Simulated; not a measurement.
# Mg4Te4, PBE with spin-orbit coupling: a self-consistent calculation at fixed positions

Program: an electronic-structure code (development build), plane waves with its own PAW datasets. The cell is strained, with displaced atoms. It was generated, and needn't be a real material.

## Input

Lengths are in Å, energies in eV and positions fractional. Keys for the starting density, mixing and convergence are left out.

```yaml
crystal:
  lattice:
    - [6.822311, 3.927072, -0.000668]
    - [-2.279435, 3.936305, 0.005102]
    - [4.546174, 0.002266, 7.395398]
  atoms:
    - { symbol: Mg, position: [0.176981, 0.508502, 0.00408] }
    - { symbol: Mg, position: [0.651999, 0.975474, 0.997569] }
    - { symbol: Mg, position: [0.094587, 0.238095, 0.493175] }
    - { symbol: Mg, position: [0.565755, 0.747544, 0.492955] }
    - { symbol: Te, position: [0.478078, 0.16678, 0.371237] }
    - { symbol: Te, position: [0.986097, 0.691368, 0.375416] }
    - { symbol: Te, position: [0.390217, 0.902536, 0.87731] }
    - { symbol: Te, position: [0.885598, 0.436373, 0.88035] }
kpoints:
  mp_grid: { grid: [3, 4, 3], shift: [0.5, 0.0, 0.0] }
magnetization:
  noncollinear: true
  spin_orbit: true
scf:
  occupations: { method: fermi_dirac }
hamiltonian:
  pseudopotentials: { kind: paw_fr }
  xc: pbe
basis:
  ecutwfc: 420
```

## Result

- Free energy: -35632.6591 eV per cell, -4454.0824 eV per atom (its zero depends on the PAW datasets)
- Energy extrapolated to zero smearing: -35632.6591 eV per cell
- Valence electrons: 104
- k-points at the start of the run: 19
- Spin: spinor wavefunctions, with every site's spin moment under 0.01 μB

Electrons near each atom are the smooth valence density's integral over a sphere (radii in Å: Mg 1.40, Te 1.40). The spheres may overlap, only waves up to 11 Å⁻¹ are summed, and the values aren't ionic charges.

| Atom | Electrons |
|---|---|
| Mg 1 | 8.95 |
| Mg 2 | 8.95 |
| Mg 3 | 8.93 |
| Mg 4 | 8.89 |
| Te 5 | 14.31 |
| Te 6 | 14.25 |
| Te 7 | 14.30 |
| Te 8 | 14.23 |

Long-wave Fourier components of the smooth valence density, as its integral over the cell times exp(-iG·r), in electrons:

| h k l | d, Å | Re | Im |
|---|---|---|---|
| 0 0 1 | 7.398 | 0.75 | -1.59 |
| 1 0 0 | 6.950 | -2.12 | -2.53 |
| 1 0 1 | 6.949 | -1.85 | 1.27 |
| 0 1 0 | 4.351 | 0.85 | 4.78 |
| 0 1 -1 | 4.345 | -1.44 | 4.21 |
| 1 0 -1 | 4.180 | 0.19 | 1.58 |
| 1 0 2 | 4.179 | -0.92 | -2.08 |
| 1 -1 1 | 3.943 | -38.3 | 2.16 |
| 2 0 1 | 3.936 | -41.3 | -1.45 |
| 1 1 0 | 3.934 | -35.7 | -3.23 |
| 0 0 2 | 3.699 | 31.2 | 45.6 |
| 1 -1 0 | 3.482 | -26.9 | 1.66 |
| 1 -1 2 | 3.477 | 23.2 | -0.85 |
| 1 1 1 | 3.476 | 26.9 | 1.91 |

This state isn't known to be the ground state.
